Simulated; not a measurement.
# O2, RPBE: a self-consistent calculation at fixed positions

Program: an electronic-structure code (development build), plane waves with its own PAW datasets. The system is an isolated atom, molecule or cluster in a periodic box.

## Input

Lengths are in Å, energies in eV and positions fractional. Keys for the starting density, mixing and convergence are left out.

```yaml
crystal:
  lattice:
    - [12.485401, 0.0, 0.0]
    - [0.0, 13.123498, 0.0]
    - [0.0, 0.0, 9.154252]
  atoms:
    - { symbol: O, position: [0.700843, 0.534333, 0.230028] }
    - { symbol: O, position: [0.746725, 0.447227, 0.277373] }
kpoints:
  mp_grid: { grid: [1, 1, 1], shift: [0.0, 0.0, 0.0] }
magnetization:
  spin_polarized: false
scf:
  occupations: { method: fermi_dirac }
  lower_state_search: "off"
hamiltonian:
  pseudopotentials: { kind: paw }
  xc: rpbe
basis:
  ecutwfc: 420
```

## Result

- Free energy: -1132.6032 eV per cell, -566.3016 eV per atom (its zero depends on the PAW datasets)
- Energy extrapolated to zero smearing: -1132.4645 eV per cell
- Valence electrons: 12
- k-points at the start of the run: 1
- Spin: not polarised

Electrons near each atom are the smooth valence density's integral over a sphere (radii in Å: O 0.95). The spheres may overlap, only waves up to 11 Å⁻¹ are summed, and the values aren't ionic charges.

| Atom | Electrons |
|---|---|
| O 1 | 5.51 |
| O 2 | 5.51 |

Long-wave Fourier components of the smooth valence density, as its integral over the cell times exp(-iG·r), in electrons:

| h k l | d, Å | Re | Im |
|---|---|---|---|
| 0 1 0 | 13.123 | -11.3 | -0.66 |
| 1 0 0 | 12.485 | -1.90 | 11.5 |
| 0 0 1 | 9.154 | -0.27 | -11.4 |
| 1 1 0 | 9.046 | 2.52 | -11.1 |
| 1 -1 0 | 9.046 | 1.12 | -10.5 |
| 0 1 1 | 7.508 | -0.39 | 11.2 |
| 0 1 -1 | 7.508 | 0.83 | -10.3 |
| 1 0 1 | 7.383 | 10.7 | 1.52 |
| 1 0 -1 | 7.383 | -11.1 | -2.10 |
| 0 2 0 | 6.562 | 9.39 | 1.09 |
| 1 1 1 | 6.434 | -10.8 | -2.19 |
| 1 1 -1 | 6.434 | 10.3 | 2.58 |
| 1 -1 1 | 6.434 | -9.27 | -0.78 |
| 1 -1 -1 | 6.434 | 10.6 | 1.38 |

This state isn't known to be the ground state.
